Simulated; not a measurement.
# N4Sr2, r2SCANh: a self-consistent calculation at fixed positions

Program: an electronic-structure code (development build), plane waves with its own PAW datasets. The cell is a known structure type with other elements put in, at an estimated volume. It was generated, and needn't be a real material.

## Input

Lengths are in Å, energies in eV and positions fractional. Keys for the starting density, mixing and convergence are left out.

```yaml
crystal:
  lattice:
    - [3.514531, 2.228838, 0.0]
    - [3.514531, -2.228838, 0.0]
    - [2.269353, 0.0, -7.322057]
  atoms:
    - { symbol: "N", position: [0.443, 0.113, 0.939] }
    - { symbol: "N", position: [0.887, 0.557, 0.561] }
    - { symbol: "N", position: [0.557, 0.887, 0.061] }
    - { symbol: "N", position: [0.113, 0.443, 0.439] }
    - { symbol: Sr, position: [0.1833, 0.8167, 0.75] }
    - { symbol: Sr, position: [0.8167, 0.1833, 0.25] }
kpoints:
  mp_grid: { grid: [3, 3, 2], shift: [0, 0, 0] }
magnetization:
  spin_polarized: false
scf:
  occupations: { method: fermi_dirac }
hamiltonian:
  pseudopotentials: { kind: paw }
  xc: r2scanh
basis:
  ecutwfc: 500
```

## Result

The hybrid ran on the mesh above. Its free energy and density were then corrected to a 5×5×3 mesh, by adding the change that an r2SCAN run showed between the two meshes.

- Free energy: -8650.4166 eV per cell, -1441.7361 eV per atom (its zero depends on the PAW datasets)
- Valence electrons: 40
- k-points at the start of the run: 8
- Spin: not polarised

Electrons near each atom are the smooth valence density's integral over a sphere (radii in Å: N 1.02, Sr 1.40). The spheres may overlap, only waves up to 11 Å⁻¹ are summed, and the values aren't ionic charges.

| Atom | Electrons |
|---|---|
| N 1 | 5.48 |
| N 2 | 5.48 |
| N 3 | 5.48 |
| N 4 | 5.48 |
| Sr 5 | 8.01 |
| Sr 6 | 8.01 |

Long-wave Fourier components of the smooth valence density, as the integral over the cell of the density times exp(-iG·r), in electrons:

| h k l | d, Å | Re | Im |
|---|---|---|---|
| 0 1 0 | 3.714 | 3.17 | 0.00 |
| 1 0 0 | 3.714 | 3.17 | 0.00 |
| 0 0 2 | 3.661 | -0.55 | 0.00 |
| 0 1 1 | 3.555 | 2.48 | 0.00 |
| 1 0 1 | 3.555 | -2.48 | 0.00 |
| 1 1 0 | 3.357 | -3.26 | 0.00 |
| 0 1 -1 | 3.113 | 18.5 | 0.00 |
| 1 0 -1 | 3.113 | -18.5 | 0.00 |
| 1 1 2 | 2.947 | -21.2 | 0.00 |
| 0 1 2 | 2.851 | 0.30 | 0.00 |
| 1 0 2 | 2.851 | 0.30 | 0.00 |
| 0 1 -2 | 2.417 | -7.56 | 0.00 |
| 1 0 -2 | 2.417 | -7.56 | 0.00 |
| 1 -1 0 | 2.229 | -8.42 | 0.00 |

This state isn't known to be the ground state.
